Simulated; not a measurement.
# O6CdV2, PBE: a self-consistent calculation at fixed positions

Program: an electronic-structure code (development build), plane waves with its own PAW datasets. The cell is strained, with displaced atoms. It was generated, and needn't be a real material.

## Input

Lengths are in Å, energies in eV and positions fractional. Keys for the starting density, mixing and convergence are left out.

```yaml
crystal:
  lattice:
    - [-0.006982, 3.5866, -0.006924]
    - [4.678266, -1.802457, -0.045396]
    - [2.67968, 0.007442, -6.721353]
  atoms:
    - { symbol: O, position: [0.352999, 0.641047, 0.574741] }
    - { symbol: O, position: [0.685989, 0.337615, 0.453681] }
    - { symbol: Cd, position: [0.994796, 0.986993, 0.008252] }
    - { symbol: V, position: [0.215174, 0.355085, 0.363142] }
    - { symbol: V, position: [0.813066, 0.614862, 0.640697] }
    - { symbol: O, position: [0.347997, 0.648223, 0.123195] }
    - { symbol: O, position: [0.664867, 0.32877, 0.883261] }
    - { symbol: O, position: [0.018986, 0.038207, 0.277769] }
    - { symbol: O, position: [0.966846, 0.938494, 0.692718] }
kpoints:
  mp_grid: { grid: [5, 4, 3], shift: [0.5, 0.0, 0.0] }
magnetization:
  spin_polarized: false
scf:
  occupations: { method: fermi_dirac }
  lower_state_search: "off"
hamiltonian:
  pseudopotentials: { kind: paw }
  xc: pbe
basis:
  ecutwfc: 420
```

## Result

- Free energy: -17486.7125 eV per cell, -1942.9681 eV per atom (its zero depends on the PAW datasets)
- Energy extrapolated to zero smearing: -17486.7124 eV per cell
- Valence electrons: 82
- k-points at the start of the run: 31
- Spin: not polarised

Electrons near each atom are the smooth valence density's integral over a sphere (radii in Å: O 0.95, Cd 1.40, V 1.40). The spheres may overlap, only waves up to 11 Å⁻¹ are summed, and the values aren't ionic charges.

| Atom | Electrons |
|---|---|
| O 1 | 5.74 |
| O 2 | 5.70 |
| Cd 3 | 18.70 |
| V 4 | 13.39 |
| V 5 | 14.07 |
| O 6 | 5.62 |
| O 7 | 5.63 |
| O 8 | 5.62 |
| O 9 | 5.66 |

Long-wave Fourier components of the smooth valence density, as its integral over the cell times exp(-iG·r), in electrons:

| h k l | d, Å | Re | Im |
|---|---|---|---|
| 0 0 1 | 6.693 | -1.89 | -0.24 |
| 0 1 1 | 4.493 | 12.6 | -0.70 |
| 0 1 0 | 4.324 | 0.76 | -0.06 |
| 0 0 2 | 3.346 | 10.4 | -4.17 |
| 0 1 2 | 3.329 | 31.7 | -0.79 |
| 1 -1 0 | 3.319 | 24.1 | -1.33 |
| 1 0 0 | 3.307 | 18.8 | 1.22 |
| 1 -1 -1 | 3.158 | -7.98 | 3.41 |
| 1 0 1 | 3.157 | -7.22 | -0.23 |
| 0 1 -1 | 3.130 | 29.4 | 3.95 |
| 1 -1 1 | 2.818 | 20.4 | -2.92 |
| 1 0 -1 | 2.804 | 23.0 | 0.43 |
| 1 0 2 | 2.550 | 4.59 | -0.84 |
| 1 -1 -2 | 2.544 | 2.28 | 0.82 |

This state isn't known to be the ground state.
